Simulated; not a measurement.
# Ba2O6Ti2, r2SCAN +U: a self-consistent calculation at fixed positions

Program: an electronic-structure code (development build), plane waves with its own PAW datasets. The cell matches entry 4124842 of the Crystallography Open Database, at 0.984 times its volume per atom.

## Input

Lengths are in Å, energies in eV and positions fractional. Keys for the starting density, mixing and convergence are left out.

```yaml
crystal:
  lattice:
    - [8.02474484, 0.0, 0.0]
    - [0.0, 4.01237242, 0.0]
    - [0.0, 0.0, 4.01237242]
  atoms:
    - { symbol: Ba, position: [0.0, 0.0, 0.0] }
    - { symbol: Ba, position: [0.5, 0.0, 0.0] }
    - { symbol: O, position: [0.25, 0.5, 0.0] }
    - { symbol: O, position: [0.75, 0.5, 0.0] }
    - { symbol: O, position: [0.0, 0.5, 0.5] }
    - { symbol: O, position: [0.5, 0.5, 0.5] }
    - { symbol: O, position: [0.25, 0.0, 0.5] }
    - { symbol: O, position: [0.75, 0.0, 0.5] }
    - { symbol: Ti, position: [0.25, 0.5, 0.5] }
    - { symbol: Ti, position: [0.75, 0.5, 0.5] }
kpoints:
  mp_grid: { grid: [3, 5, 5], shift: [0.0, 0.5, 0.5] }
magnetization:
  spin_polarized: true
scf:
  occupations: { method: fermi_dirac, width: 0.0224 }
hamiltonian:
  pseudopotentials: { kind: paw }
  xc: r2scan
  hubbard:
    projectors: all-electron-ortho-atomic
    sites: [{ species: Ti, l: d, u_eff: 4.92 }]
basis:
  ecutwfc: 500
```

## Result

- Free energy: -20359.3720 eV per cell, -2035.9372 eV per atom (its zero depends on the PAW datasets)
- Energy extrapolated to zero smearing: -20359.3720 eV per cell
- Valence electrons: 80
- k-points at the start of the run: 12
- Spin: collinear, with every site's spin moment under 0.01 μB

Electrons near each atom are the smooth valence density's integral over a sphere (radii in Å: Ba 1.40, O 0.95, Ti 1.40). The spheres may overlap, only waves up to 11 Å⁻¹ are summed, and the values aren't ionic charges.

| Atom | Electrons |
|---|---|
| Ba 1 | 7.45 |
| Ba 2 | 7.45 |
| O 3 | 5.77 |
| O 4 | 5.77 |
| O 5 | 5.77 |
| O 6 | 5.77 |
| O 7 | 5.77 |
| O 8 | 5.77 |
| Ti 9 | 11.46 |
| Ti 10 | 11.46 |

Long-wave Fourier components of the smooth valence density, as its integral over the cell times exp(-iG·r), in electrons:

| h k l | d, Å | Re | Im |
|---|---|---|---|
| 0 0 1 | 4.012 | -16.9 | 0.00 |
| 0 1 0 | 4.012 | -16.9 | 0.00 |
| 2 0 0 | 4.012 | -16.9 | 0.00 |
| 0 1 1 | 2.837 | 10.8 | 0.00 |
| 0 1 -1 | 2.837 | 10.8 | 0.00 |
| 2 0 1 | 2.837 | 10.8 | 0.00 |
| 2 0 -1 | 2.837 | 10.8 | 0.00 |
| 2 1 0 | 2.837 | 10.8 | 0.00 |
| 2 -1 0 | 2.837 | 10.8 | 0.00 |
| 2 1 1 | 2.317 | 14.5 | 0.00 |
| 2 1 -1 | 2.317 | 14.5 | 0.00 |
| 2 -1 1 | 2.317 | 14.5 | 0.00 |
| 2 -1 -1 | 2.317 | 14.5 | 0.00 |
| 0 0 2 | 2.006 | 29.8 | 0.00 |

This state isn't known to be the ground state.
